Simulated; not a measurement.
# V2F4, r2SCAN: a self-consistent calculation at fixed positions

Program: an electronic-structure code (development build), plane waves with its own PAW datasets. The cell is a known structure type with other elements put in, at an estimated volume. It was generated, and needn't be a real material.

## Input

Lengths are in Å, energies in eV and positions fractional. Keys for the starting density, mixing and convergence are left out.

```yaml
crystal:
  lattice:
    - [4.96416523, 0.0, 0.0]
    - [0.0, 4.96416523, 0.0]
    - [0.0, 0.0, 3.26320234]
  atoms:
    - { symbol: V, position: [0.0, 0.0, 0.0], spin: 3.0 }
    - { symbol: V, position: [0.5, 0.5, 0.5], spin: 3.0 }
    - { symbol: F, position: [0.304, 0.304, 0.0] }
    - { symbol: F, position: [0.696, 0.696, 0.0] }
    - { symbol: F, position: [0.804, 0.196, 0.5] }
    - { symbol: F, position: [0.196, 0.804, 0.5] }
kpoints:
  mp_grid: { grid: [4, 4, 6], shift: [0.5, 0.5, 0.5] }
magnetization:
  spin_polarized: true
scf:
  occupations: { method: fermi_dirac }
hamiltonian:
  pseudopotentials: { kind: paw }
  xc: r2scan
basis:
  ecutwfc: 500
```

## Result

- Free energy: -9079.6393 eV per cell, -1513.2732 eV per atom (its zero depends on the PAW datasets)
- Energy extrapolated to zero smearing: -9079.6392 eV per cell
- Valence electrons: 54
- k-points at the start of the run: 9
- Spin: collinear
- Total spin moment of the cell: about 6.0 μB

Electrons near each atom are the smooth valence density's integral over a sphere (radii in Å: V 1.40, F 0.96). The spheres may overlap, only waves up to 11 Å⁻¹ are summed, and the values aren't ionic charges. The spin moments are the program's own, from other spheres that don't overlap.

| Atom | Electrons | Spin moment, μB |
|---|---|---|
| V 1 | 12.00 | 2.33 |
| V 2 | 12.00 | 2.33 |
| F 3 | 6.76 | 0.03 |
| F 4 | 6.76 | 0.03 |
| F 5 | 6.76 | 0.03 |
| F 6 | 6.76 | 0.03 |

Long-wave Fourier components of the smooth valence density, as its integral over the cell times exp(-iG·r), in electrons:

| h k l | d, Å | Re | Im |
|---|---|---|---|
| 1 1 0 | 3.510 | 20.9 | 0.00 |
| 1 -1 0 | 3.510 | 20.9 | 0.00 |
| 0 1 1 | 2.727 | 8.74 | 0.00 |
| 0 1 -1 | 2.727 | 8.74 | 0.00 |
| 1 0 1 | 2.727 | 8.74 | 0.00 |
| 1 0 -1 | 2.727 | 8.74 | 0.00 |
| 0 2 0 | 2.482 | -0.58 | 0.00 |
| 2 0 0 | 2.482 | -0.58 | 0.00 |
| 1 1 1 | 2.390 | -16.9 | 0.00 |
| 1 1 -1 | 2.390 | -16.9 | 0.00 |
| 1 -1 1 | 2.390 | 16.9 | 0.00 |
| 1 -1 -1 | 2.390 | 16.9 | 0.00 |
| 1 2 0 | 2.220 | 10.5 | 0.00 |
| 1 -2 0 | 2.220 | -10.5 | 0.00 |

This state isn't known to be the ground state.
